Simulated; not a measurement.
# Be2Pb4Te2S5, r2SCAN: a self-consistent calculation at fixed positions

Program: an electronic-structure code (development build), plane waves with its own PAW datasets. The cell is a known structure type with other elements put in, then strained and with its atoms displaced. It was generated, and needn't be a real material.

## Input

Lengths are in Å, energies in eV and positions fractional. Keys for the starting density, mixing and convergence are left out.

```yaml
crystal:
  lattice:
    - [1.9684, 3.457687, 0.048952]
    - [-1.960983, 3.453404, 0.031216]
    - [0.097053, -2.043967, 22.038461]
  atoms:
    - { symbol: Be, position: [0.525655, 0.589187, 0.637155] }
    - { symbol: Be, position: [0.444327, 0.477896, 0.361436] }
    - { symbol: Pb, position: [0.894829, 0.961729, 0.786204] }
    - { symbol: Pb, position: [0.077817, 0.066482, 0.216467] }
    - { symbol: Pb, position: [0.336336, 0.29553, 0.928014] }
    - { symbol: Pb, position: [0.71239, 0.694615, 0.077456] }
    - { symbol: Te, position: [0.874696, 0.837866, 0.563316] }
    - { symbol: Te, position: [0.155128, 0.12237, 0.435404] }
    - { symbol: S, position: [0.228789, 0.239135, 0.711759] }
    - { symbol: S, position: [0.735476, 0.774572, 0.287883] }
    - { symbol: S, position: [0.624813, 0.606104, 0.853538] }
    - { symbol: S, position: [0.38375, 0.393425, 0.143182] }
    - { symbol: S, position: [0.977065, 0.012741, 0.997441] }
kpoints:
  mp_grid: { grid: [5, 5, 1], shift: [0.0, 0.5, 0.0] }
magnetization:
  spin_polarized: false
scf:
  occupations: { method: gaussian, width: 0.1786 }
  lower_state_search: "off"
hamiltonian:
  pseudopotentials: { kind: paw }
  xc: r2scan
basis:
  ecutwfc: 500
```

## Result

- Free energy: -66390.4093 eV per cell, -5106.9546 eV per atom (its zero depends on the PAW datasets)
- Energy extrapolated to zero smearing: -66390.3505 eV per cell
- Valence electrons: 122
- k-points at the start of the run: 13
- Spin: not polarised

Electrons near each atom are the smooth valence density's integral over a sphere (radii in Å: Be 1.31, Pb 1.40, Te 1.40, S 1.32). The spheres may overlap, only waves up to 11 Å⁻¹ are summed, and the values aren't ionic charges.

| Atom | Electrons |
|---|---|
| Be 1 | 1.16 |
| Be 2 | 1.16 |
| Pb 3 | 12.02 |
| Pb 4 | 12.01 |
| Pb 5 | 12.04 |
| Pb 6 | 12.04 |
| Te 7 | 13.96 |
| Te 8 | 13.97 |
| S 9 | 5.25 |
| S 10 | 5.28 |
| S 11 | 5.47 |
| S 12 | 5.48 |
| S 13 | 5.42 |

Long-wave Fourier components of the smooth valence density, as its integral over the cell times exp(-iG·r), in electrons:

| h k l | d, Å | Re | Im |
|---|---|---|---|
| 0 0 1 | 22.060 | 9.31 | -0.43 |
| 0 0 2 | 11.030 | 5.13 | 0.14 |
| 0 0 3 | 7.353 | -16.1 | 0.05 |
| 0 0 4 | 5.515 | 6.10 | -0.07 |
| 0 0 5 | 4.412 | 10.1 | 0.89 |
| 0 0 6 | 3.677 | -29.9 | 2.17 |
| 1 1 -1 | 3.446 | 19.0 | 1.62 |
| 1 1 0 | 3.445 | -7.85 | 0.99 |
| 1 0 0 | 3.417 | 18.5 | 1.42 |
| 0 1 0 | 3.409 | 21.3 | 0.04 |
| 1 0 -1 | 3.394 | -8.03 | 3.19 |
| 0 1 -1 | 3.393 | -10.9 | -2.21 |
| 1 1 -2 | 3.366 | -16.6 | 0.16 |
| 1 1 1 | 3.362 | -19.8 | 2.54 |

This state isn't known to be the ground state.
